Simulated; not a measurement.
# Rb2Cl6Pb, a composed functional: a self-consistent calculation at fixed positions

Program: an electronic-structure code (development build), plane waves with its own PAW datasets. The cell is strained, with displaced atoms. It was generated, and needn't be a real material.

## Input

Lengths are in Å, energies in eV and positions fractional. Keys for the starting density, mixing and convergence are left out.

```yaml
crystal:
  lattice:
    - [-0.015106, 5.140174, 5.107012]
    - [5.100433, -0.022885, 5.114791]
    - [5.06775, 5.11527, 0.009798]
  atoms:
    - { symbol: Rb, position: [0.284182, 0.232864, 0.232061] }
    - { symbol: Rb, position: [0.72981, 0.7617, 0.756957] }
    - { symbol: Cl, position: [0.758022, 0.252153, 0.253636] }
    - { symbol: Cl, position: [0.238068, 0.778767, 0.204492] }
    - { symbol: Cl, position: [0.217362, 0.762253, 0.770774] }
    - { symbol: Cl, position: [0.762387, 0.255045, 0.740951] }
    - { symbol: Cl, position: [0.2512, 0.235852, 0.766394] }
    - { symbol: Cl, position: [0.773655, 0.756339, 0.23469] }
    - { symbol: Pb, position: [0.993845, 0.031904, 0.962558] }
kpoints:
  mp_grid: { grid: [2, 2, 2], shift: [0, 0, 0] }
magnetization:
  spin_polarized: false
scf:
  occupations: { method: fermi_dirac, width: 0.0108 }
hamiltonian:
  pseudopotentials: { kind: paw }
  xc: { exchange: pbesol, correlation: pbesol, exx: { coeff: 0.368 } }
basis:
  ecutwfc: 420
```

## Result

The hybrid ran on the mesh above. Its free energy and density were then corrected to a 3×3×3 mesh, by adding the change that a PBEsol run showed between the two meshes.

- Free energy: -24732.4952 eV per cell, -2748.0550 eV per atom (its zero depends on the PAW datasets)
- Valence electrons: 74
- k-points at the start of the run: 8
- Spin: not polarised

Electrons near each atom are the smooth valence density's integral over a sphere (radii in Å: Rb 1.40, Cl 1.28, Pb 1.40). The spheres may overlap, only waves up to 11 Å⁻¹ are summed, and the values aren't ionic charges.

| Atom | Electrons |
|---|---|
| Rb 1 | 7.43 |
| Rb 2 | 7.43 |
| Cl 3 | 6.19 |
| Cl 4 | 6.24 |
| Cl 5 | 6.28 |
| Cl 6 | 6.27 |
| Cl 7 | 6.27 |
| Cl 8 | 6.22 |
| Pb 9 | 12.15 |

Long-wave Fourier components of the smooth valence density, as the integral over the cell of the density times exp(-iG·r), in electrons:

| h k l | d, Å | Re | Im |
|---|---|---|---|
| 0 1 0 | 5.927 | 14.5 | -2.19 |
| 1 0 0 | 5.915 | 12.2 | 0.58 |
| 1 1 1 | 5.892 | 12.7 | 0.82 |
| 0 0 1 | 5.877 | 15.3 | 2.64 |
| 1 0 1 | 5.139 | 8.83 | 0.27 |
| 1 1 0 | 5.106 | 8.69 | -1.63 |
| 0 1 1 | 5.091 | 9.01 | 2.03 |
| 1 -1 0 | 3.634 | 9.73 | -1.40 |
| 2 1 1 | 3.623 | 9.99 | 1.55 |
| 0 1 -1 | 3.621 | 9.87 | -1.48 |
| 1 2 1 | 3.612 | 9.92 | -0.15 |
| 1 1 2 | 3.600 | 10.0 | 1.65 |
| 1 0 -1 | 3.599 | 9.74 | -4.66 |
| 1 -1 1 | 3.103 | 4.78 | 2.92 |

This state isn't known to be the ground state.
